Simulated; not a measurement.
# W14, PBEsol: a self-consistent calculation at fixed positions

Program: an electronic-structure code (development build), plane waves with its own PAW datasets. The system is an isolated atom, molecule or cluster in a periodic box.

## Input

Lengths are in Å, energies in eV and positions fractional. Keys for the starting density, mixing and convergence are left out.

```yaml
crystal:
  lattice:
    - [16.344516, 0.0, 0.0]
    - [0.0, 16.344516, 0.0]
    - [0.0, 0.0, 16.344516]
  atoms:
    - { symbol: W, position: [0.5, 0.5, 0.5] }
    - { symbol: W, position: [0.5, 0.388362209, 0.388362209] }
    - { symbol: W, position: [0.611637791, 0.5, 0.388362209] }
    - { symbol: W, position: [0.388362209, 0.5, 0.611637791] }
    - { symbol: W, position: [0.5, 0.611637791, 0.611637791] }
    - { symbol: W, position: [0.388362209, 0.611637791, 0.5] }
    - { symbol: W, position: [0.611637791, 0.388362209, 0.5] }
    - { symbol: W, position: [0.388362209, 0.388362209, 0.723275581] }
    - { symbol: W, position: [0.276724419, 0.388362209, 0.611637791] }
    - { symbol: W, position: [0.611637791, 0.723275581, 0.611637791] }
    - { symbol: W, position: [0.388362209, 0.276724419, 0.388362209] }
    - { symbol: W, position: [0.723275581, 0.611637791, 0.388362209] }
    - { symbol: W, position: [0.388362209, 0.388362209, 0.276724419] }
    - { symbol: W, position: [0.5, 0.276724419, 0.276724419] }
kpoints:
  mp_grid: { grid: [1, 1, 1], shift: [0.0, 0.0, 0.0] }
magnetization:
  spin_polarized: false
scf:
  occupations: { method: fermi_dirac, width: 0.0328 }
  lower_state_search: "off"
hamiltonian:
  pseudopotentials: { kind: paw }
  xc: pbesol
basis:
  ecutwfc: 420
```

## Result

- Free energy: -143521.2861 eV per cell, -10251.5204 eV per atom (its zero depends on the PAW datasets)
- Energy extrapolated to zero smearing: -143521.1948 eV per cell
- Valence electrons: 196
- k-points at the start of the run: 1
- Spin: not polarised

Electrons near each atom are the smooth valence density's integral over a sphere (radii in Å: W 1.40). The spheres may overlap, only waves up to 11 Å⁻¹ are summed, and the values aren't ionic charges.

| Atom | Electrons |
|---|---|
| W 1 | 12.76 |
| W 2 | 12.74 |
| W 3 | 12.45 |
| W 4 | 12.59 |
| W 5 | 12.45 |
| W 6 | 12.35 |
| W 7 | 12.37 |
| W 8 | 12.18 |
| W 9 | 12.17 |
| W 10 | 11.99 |
| W 11 | 12.30 |
| W 12 | 11.99 |
| W 13 | 12.33 |
| W 14 | 12.32 |

Long-wave Fourier components of the smooth valence density, as its integral over the cell times exp(-iG·r), in electrons:

| h k l | d, Å | Re | Im |
|---|---|---|---|
| 0 0 1 | 16.345 | -131 | -13.4 |
| 0 1 0 | 16.345 | -131 | -30.9 |
| 1 0 0 | 16.345 | -143 | -17.6 |
| 0 1 1 | 11.557 | 62.4 | 7.21 |
| 0 1 -1 | 11.557 | 123 | 2.92 |
| 1 0 1 | 11.557 | 112 | 15.9 |
| 1 0 -1 | 11.557 | 77.3 | -10.3 |
| 1 1 0 | 11.557 | 60.4 | 39.1 |
| 1 -1 0 | 11.557 | 128 | -13.1 |
| 1 1 1 | 9.437 | -38.0 | -8.60 |
| 1 1 -1 | 9.437 | -63.0 | -4.49 |
| 1 -1 1 | 9.437 | -139 | -0.09 |
| 1 -1 -1 | 9.437 | -26.8 | 4.48 |
| 0 0 2 | 8.172 | 19.2 | 4.22 |

This state isn't known to be the ground state.
